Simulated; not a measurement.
# Ag2S2, LDA with spin-orbit coupling: a self-consistent calculation at fixed positions

Program: an electronic-structure code (development build), plane waves with its own PAW datasets. The cell is a known structure type with other elements put in, at an estimated volume, with no exact symmetry. It was generated, and needn't be a real material.

## Input

Lengths are in Å, energies in eV and positions fractional. Keys for the starting density, mixing and convergence are left out.

```yaml
crystal:
  lattice:
    - [4.23085647, 0.01439219, 0.00545169]
    - [-2.10296478, 3.66153087, 0.03808148]
    - [0.00879483, 0.07601027, 6.80558497]
  atoms:
    - { symbol: Ag, position: [0.301362, 0.640486, 0.008043] }
    - { symbol: Ag, position: [0.680259, 0.348286, 0.509061] }
    - { symbol: S, position: [0.302909, 0.642062, 0.378795] }
    - { symbol: S, position: [0.654817, 0.347203, 0.896689] }
kpoints:
  mp_grid: { grid: [5, 5, 3], shift: [0.5, 0.5, 0.5] }
magnetization:
  noncollinear: true
  spin_orbit: true
scf:
  occupations: { method: gaussian, width: 0.1832 }
hamiltonian:
  pseudopotentials: { kind: paw_fr }
  xc: lda
basis:
  ecutwfc: 420
```

## Result

- Free energy: -16658.3722 eV per cell, -4164.5931 eV per atom (its zero depends on the PAW datasets)
- Energy extrapolated to zero smearing: -16658.3357 eV per cell
- Valence electrons: 50
- k-points at the start of the run: 38
- Spin: spinor wavefunctions, with every site's spin moment under 0.01 μB

Electrons near each atom are the smooth valence density's integral over a sphere (radii in Å: Ag 1.40, S 1.32). The spheres may overlap, only waves up to 11 Å⁻¹ are summed, and the values aren't ionic charges.

| Atom | Electrons |
|---|---|
| Ag 1 | 17.98 |
| Ag 2 | 17.92 |
| S 3 | 5.12 |
| S 4 | 5.12 |

Long-wave Fourier components of the smooth valence density, as its integral over the cell times exp(-iG·r), in electrons:

| h k l | d, Å | Re | Im |
|---|---|---|---|
| 0 0 1 | 6.804 | 0.38 | -0.33 |
| 1 0 0 | 3.676 | -13.5 | -1.00 |
| 0 1 0 | 3.668 | -21.3 | -0.76 |
| 1 -1 0 | 3.654 | -17.5 | -0.63 |
| 0 0 2 | 3.402 | 28.1 | 3.13 |
| 0 1 1 | 3.259 | 3.37 | 17.7 |
| 1 0 1 | 3.252 | -3.86 | -21.1 |
| 1 -1 -1 | 3.232 | -4.73 | 18.3 |
| 1 0 -1 | 3.216 | 5.39 | -20.1 |
| 1 -1 1 | 3.207 | 4.27 | 19.1 |
| 0 1 -1 | 3.199 | -4.76 | 17.1 |
| 0 1 2 | 2.522 | -13.6 | -1.41 |
| 1 0 2 | 2.514 | -7.95 | -0.80 |
| 1 -1 -2 | 2.501 | -11.2 | -0.29 |

This state isn't known to be the ground state.
